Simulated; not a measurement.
# Br4Be2, PBE: a self-consistent calculation at fixed positions

Program: an electronic-structure code (development build), plane waves with its own PAW datasets. The cell is a known structure type with other elements put in, then strained and with its atoms displaced. It was generated, and needn't be a real material.

## Input

Lengths are in Å, energies in eV and positions fractional. Keys for the starting density, mixing and convergence are left out.

```yaml
crystal:
  lattice:
    - [1.887986, 3.207399, -0.011517]
    - [-1.856367, 3.189144, -0.021414]
    - [0.031196, -0.059931, 11.601582]
  atoms:
    - { symbol: Br, position: [0.326067, 0.333874, 0.99965] }
    - { symbol: Br, position: [0.658822, 0.672256, 0.497147] }
    - { symbol: Be, position: [0.332456, 0.311179, 0.375148] }
    - { symbol: Be, position: [0.663191, 0.65815, 0.876141] }
    - { symbol: Br, position: [0.989091, 0.014273, 0.248403] }
    - { symbol: Br, position: [0.012258, 0.00817, 0.750361] }
kpoints:
  mp_grid: { grid: [6, 6, 2], shift: [0.5, 0.5, 0.0] }
magnetization:
  spin_polarized: false
scf:
  occupations: { method: fermi_dirac }
  lower_state_search: "off"
hamiltonian:
  pseudopotentials: { kind: paw }
  xc: pbe
basis:
  ecutwfc: 420
```

## Result

- Free energy: -11322.0390 eV per cell, -1887.0065 eV per atom (its zero depends on the PAW datasets)
- Energy extrapolated to zero smearing: -11322.0390 eV per cell
- Valence electrons: 32
- k-points at the start of the run: 36
- Spin: not polarised

Electrons near each atom are the smooth valence density's integral over a sphere (radii in Å: Br 1.40, Be 1.31). The spheres may overlap, only waves up to 11 Å⁻¹ are summed, and the values aren't ionic charges.

| Atom | Electrons |
|---|---|
| Br 1 | 6.05 |
| Br 2 | 6.05 |
| Be 3 | 1.30 |
| Be 4 | 1.29 |
| Br 5 | 6.05 |
| Br 6 | 6.05 |

Long-wave Fourier components of the smooth valence density, as its integral over the cell times exp(-iG·r), in electrons:

| h k l | d, Å | Re | Im |
|---|---|---|---|
| 0 0 1 | 11.601 | 0.09 | -0.11 |
| 0 0 2 | 5.801 | 0.00 | 2.69 |
| 0 0 3 | 3.867 | -0.13 | -0.18 |
| 1 0 0 | 3.245 | 2.75 | -0.20 |
| 0 1 0 | 3.217 | 2.87 | -0.45 |
| 1 1 0 | 3.198 | 2.60 | -0.64 |
| 1 0 -1 | 3.126 | 0.28 | -4.81 |
| 1 0 1 | 3.125 | 0.28 | -4.76 |
| 0 1 -1 | 3.108 | 0.44 | -4.77 |
| 0 1 1 | 3.093 | -0.70 | -4.77 |
| 1 1 -1 | 3.091 | -0.77 | 4.62 |
| 1 1 1 | 3.075 | 0.69 | 4.68 |
| 0 0 4 | 2.900 | 9.91 | 0.31 |
| 1 0 -2 | 2.833 | -7.59 | 0.27 |

This state isn't known to be the ground state.
